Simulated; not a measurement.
# Tl2Ti2P2S10, a composed functional: a self-consistent calculation at fixed positions

Program: an electronic-structure code (development build), plane waves with its own PAW datasets. The cell is strained, with displaced atoms. It was generated, and needn't be a real material.

## Input

Lengths are in Å, energies in eV and positions fractional. Keys for the starting density, mixing and convergence are left out.

```yaml
crystal:
  lattice:
    - [6.100786, -0.036043, 0.085222]
    - [-0.272496, 7.042262, -0.140933]
    - [-1.040211, -2.724428, 8.507242]
  atoms:
    - { symbol: Tl, position: [0.290027, 0.301677, 0.543805] }
    - { symbol: Tl, position: [0.69521, 0.673839, 0.447113] }
    - { symbol: Ti, position: [0.532738, 0.237734, 0.003968] }
    - { symbol: Ti, position: [0.497135, 0.719613, 0.998405] }
    - { symbol: P, position: [0.715629, 0.041216, 0.250118] }
    - { symbol: P, position: [0.266059, 0.860426, 0.70346] }
    - { symbol: S, position: [0.315677, 0.098014, 0.164956] }
    - { symbol: S, position: [0.554872, 0.949531, 0.797572] }
    - { symbol: S, position: [0.359611, 0.536717, 0.143522] }
    - { symbol: S, position: [0.655986, 0.460491, 0.870635] }
    - { symbol: S, position: [0.82319, 0.294529, 0.162484] }
    - { symbol: S, position: [0.115821, 0.689994, 0.809941] }
    - { symbol: S, position: [0.089534, 0.120492, 0.808282] }
    - { symbol: S, position: [0.834182, 0.82644, 0.187273] }
    - { symbol: S, position: [0.76876, 0.179835, 0.506713] }
    - { symbol: S, position: [0.229703, 0.811726, 0.478802] }
kpoints:
  mp_grid: { grid: [3, 3, 2], shift: [0.0, 0.5, 0.5] }
magnetization:
  spin_polarized: false
scf:
  occupations: { method: gaussian, width: 0.1576 }
  lower_state_search: "off"
hamiltonian:
  pseudopotentials: { kind: paw }
  xc:
    exchange: { pbe: { weight: 1.0, kappa: 0.671, mu: 0.2563 } }
    correlation: { pbe: { weight: 1.0, beta: 0.0353 } }
basis:
  ecutwfc: 420
```

## Result

- Free energy: -38730.2099 eV per cell, -2420.6381 eV per atom (its zero depends on the PAW datasets)
- Energy extrapolated to zero smearing: -38730.2085 eV per cell
- Valence electrons: 120
- k-points at the start of the run: 9
- Spin: not polarised

Electrons near each atom are the smooth valence density's integral over a sphere (radii in Å: Tl 1.40, Ti 1.40, P 1.39, S 1.32). The spheres may overlap, only waves up to 11 Å⁻¹ are summed, and the values aren't ionic charges.

| Atom | Electrons |
|---|---|
| Tl 1 | 11.15 |
| Tl 2 | 11.16 |
| Ti 3 | 11.37 |
| Ti 4 | 11.10 |
| P 5 | 5.69 |
| P 6 | 6.10 |
| S 7 | 5.17 |
| S 8 | 5.80 |
| S 9 | 5.34 |
| S 10 | 5.42 |
| S 11 | 5.47 |
| S 12 | 5.45 |
| S 13 | 5.28 |
| S 14 | 5.97 |
| S 15 | 5.23 |
| S 16 | 5.54 |

Long-wave Fourier components of the smooth valence density, as its integral over the cell times exp(-iG·r), in electrons:

| h k l | d, Å | Re | Im |
|---|---|---|---|
| 0 0 1 | 8.466 | 7.79 | -0.70 |
| 0 1 0 | 6.663 | 2.37 | 0.56 |
| 0 1 -1 | 6.324 | 0.75 | -2.98 |
| 1 0 0 | 6.050 | -26.6 | 1.55 |
| 1 0 -1 | 5.232 | -29.2 | 1.53 |
| 1 -1 0 | 4.672 | 8.23 | -1.44 |
| 1 0 1 | 4.662 | -2.87 | 5.15 |
| 0 1 1 | 4.567 | -0.01 | -0.30 |
| 1 1 -1 | 4.401 | 6.60 | -1.34 |
| 1 -1 1 | 4.343 | -5.49 | -5.85 |
| 1 1 0 | 4.308 | 1.03 | -2.15 |
| 0 1 -2 | 4.249 | -0.69 | -1.68 |
| 0 0 2 | 4.233 | 19.0 | -2.32 |
| 1 -1 -1 | 3.878 | -12.9 | 3.93 |

This state isn't known to be the ground state.
